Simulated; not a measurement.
# Tb4Pt4, PBE: a self-consistent calculation at fixed positions

Program: an electronic-structure code (development build), plane waves with its own PAW datasets. The cell matches entry 1523377 of the Crystallography Open Database, at 1.009 times its volume per atom.

## Input

Lengths are in Å, energies in eV and positions fractional. Keys for the starting density, mixing and convergence are left out.

```yaml
crystal:
  lattice:
    - [7.03408381, 0.0, 0.0]
    - [0.0, 4.50349869, 0.0]
    - [0.0, 0.0, 5.58072755]
  atoms:
    - { symbol: Tb, position: [0.0334, 0.25, 0.662] }
    - { symbol: Tb, position: [0.4666, 0.75, 0.162] }
    - { symbol: Tb, position: [0.5334, 0.25, 0.838] }
    - { symbol: Tb, position: [0.9666, 0.75, 0.338] }
    - { symbol: Pt, position: [0.177, 0.25, 0.148] }
    - { symbol: Pt, position: [0.323, 0.75, 0.648] }
    - { symbol: Pt, position: [0.677, 0.25, 0.352] }
    - { symbol: Pt, position: [0.823, 0.75, 0.852] }
kpoints:
  mp_grid: { grid: [3, 4, 3], shift: [0.0, 0.0, 0.5] }
magnetization:
  spin_polarized: true
scf:
  occupations: { method: fermi_dirac }
hamiltonian:
  pseudopotentials: { kind: paw }
  xc: pbe
basis:
  ecutwfc: 420
```

## Result

- Free energy: -89872.8756 eV per cell, -11234.1094 eV per atom (its zero depends on the PAW datasets)
- Energy extrapolated to zero smearing: -89872.5096 eV per cell
- Valence electrons: 148
- k-points at the start of the run: 12
- Spin: collinear
- Total spin moment of the cell: about 23.5 μB

Electrons near each atom are the smooth valence density's integral over a sphere (radii in Å: Tb 1.40, Pt 1.40). The spheres may overlap, only waves up to 11 Å⁻¹ are summed, and the values aren't ionic charges. The spin moments are the program's own, from other spheres that don't overlap.

| Atom | Electrons | Spin moment, μB |
|---|---|---|
| Tb 1 | 16.93 | 5.79 |
| Tb 2 | 16.93 | 5.79 |
| Tb 3 | 16.93 | 5.79 |
| Tb 4 | 16.93 | 5.79 |
| Pt 5 | 16.98 | 0.02 |
| Pt 6 | 16.98 | 0.02 |
| Pt 7 | 16.98 | 0.02 |
| Pt 8 | 16.98 | 0.02 |

Long-wave Fourier components of the smooth valence density, as its integral over the cell times exp(-iG·r), in electrons:

| h k l | d, Å | Re | Im |
|---|---|---|---|
| 1 0 1 | 4.372 | -14.9 | 0.00 |
| 1 0 -1 | 4.372 | -14.9 | 0.00 |
| 2 0 0 | 3.517 | 17.0 | 0.00 |
| 0 1 1 | 3.505 | 3.94 | 0.00 |
| 0 1 -1 | 3.505 | -3.94 | 0.00 |
| 1 1 1 | 3.137 | -19.1 | 0.00 |
| 1 1 -1 | 3.137 | -19.1 | 0.00 |
| 1 -1 1 | 3.137 | 19.1 | 0.00 |
| 1 -1 -1 | 3.137 | 19.1 | 0.00 |
| 2 0 1 | 2.975 | -11.5 | 0.00 |
| 2 0 -1 | 2.975 | 11.5 | 0.00 |
| 0 0 2 | 2.790 | -30.9 | 0.00 |
| 2 1 0 | 2.772 | -49.4 | 0.00 |
| 2 -1 0 | 2.772 | 49.4 | 0.00 |

This state isn't known to be the ground state. An open f shell has many self-consistent states, and a run often ends in a higher one.
